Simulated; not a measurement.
# La3Sn, a composed functional: a self-consistent calculation at fixed positions

Program: an electronic-structure code (development build), plane waves with its own PAW datasets. The cell is a known structure type with other elements put in, at an estimated volume, with no exact symmetry. It was generated, and needn't be a real material.

## Input

Lengths are in Å, energies in eV and positions fractional. Keys for the starting density, mixing and convergence are left out.

```yaml
crystal:
  lattice:
    - [5.09279808, -0.0080254, -0.00319862]
    - [-0.0080254, 5.10893995, -0.0019388]
    - [-0.00319862, -0.0019388, 5.10488121]
  atoms:
    - { symbol: La, position: [0.002502, 0.516184, 0.496052] }
    - { symbol: La, position: [0.489402, 0.011989, 0.482247] }
    - { symbol: La, position: [0.462508, 0.505131, 0.994247] }
    - { symbol: Sn, position: [0.974922, 0.00135, 0.019211] }
kpoints:
  mp_grid: { grid: [4, 4, 4], shift: [0.5, 0.5, 0.0] }
magnetization:
  spin_polarized: false
scf:
  occupations: { method: gaussian, width: 0.0782 }
  lower_state_search: "off"
hamiltonian:
  pseudopotentials: { kind: paw }
  xc: { exchange: rpw86, correlation: vwn5 }
basis:
  ecutwfc: 420
```

## Result

- Free energy: -25249.4966 eV per cell, -6312.3741 eV per atom (its zero depends on the PAW datasets)
- Energy extrapolated to zero smearing: -25249.4857 eV per cell
- Valence electrons: 47
- k-points at the start of the run: 32
- Spin: not polarised

Electrons near each atom are the smooth valence density's integral over a sphere (radii in Å: La 1.40, Sn 1.40). The spheres may overlap, only waves up to 11 Å⁻¹ are summed, and the values aren't ionic charges.

| Atom | Electrons |
|---|---|
| La 1 | 8.33 |
| La 2 | 8.33 |
| La 3 | 8.33 |
| Sn 4 | 12.35 |

Long-wave Fourier components of the smooth valence density, as the integral over the cell of the density times exp(-iG·r), in electrons:

| h k l | d, Å | Re | Im |
|---|---|---|---|
| 0 1 0 | 5.109 | 3.96 | 0.35 |
| 0 0 1 | 5.105 | 3.90 | -2.15 |
| 1 0 0 | 5.093 | 4.02 | -0.58 |
| 1 -1 0 | 3.612 | 4.08 | 1.79 |
| 0 1 -1 | 3.612 | 4.34 | 1.74 |
| 0 1 1 | 3.610 | 4.25 | -1.85 |
| 1 0 -1 | 3.608 | 4.08 | 1.55 |
| 1 0 1 | 3.603 | 4.44 | -0.17 |
| 1 1 0 | 3.601 | 4.15 | 3.14 |
| 1 -1 -1 | 2.949 | 19.2 | 3.53 |
| 1 -1 1 | 2.948 | 19.3 | 2.92 |
| 1 1 -1 | 2.945 | 19.2 | 1.78 |
| 1 1 1 | 2.941 | 19.4 | 1.18 |
| 0 2 0 | 2.554 | 15.6 | -1.33 |

This state isn't known to be the ground state.
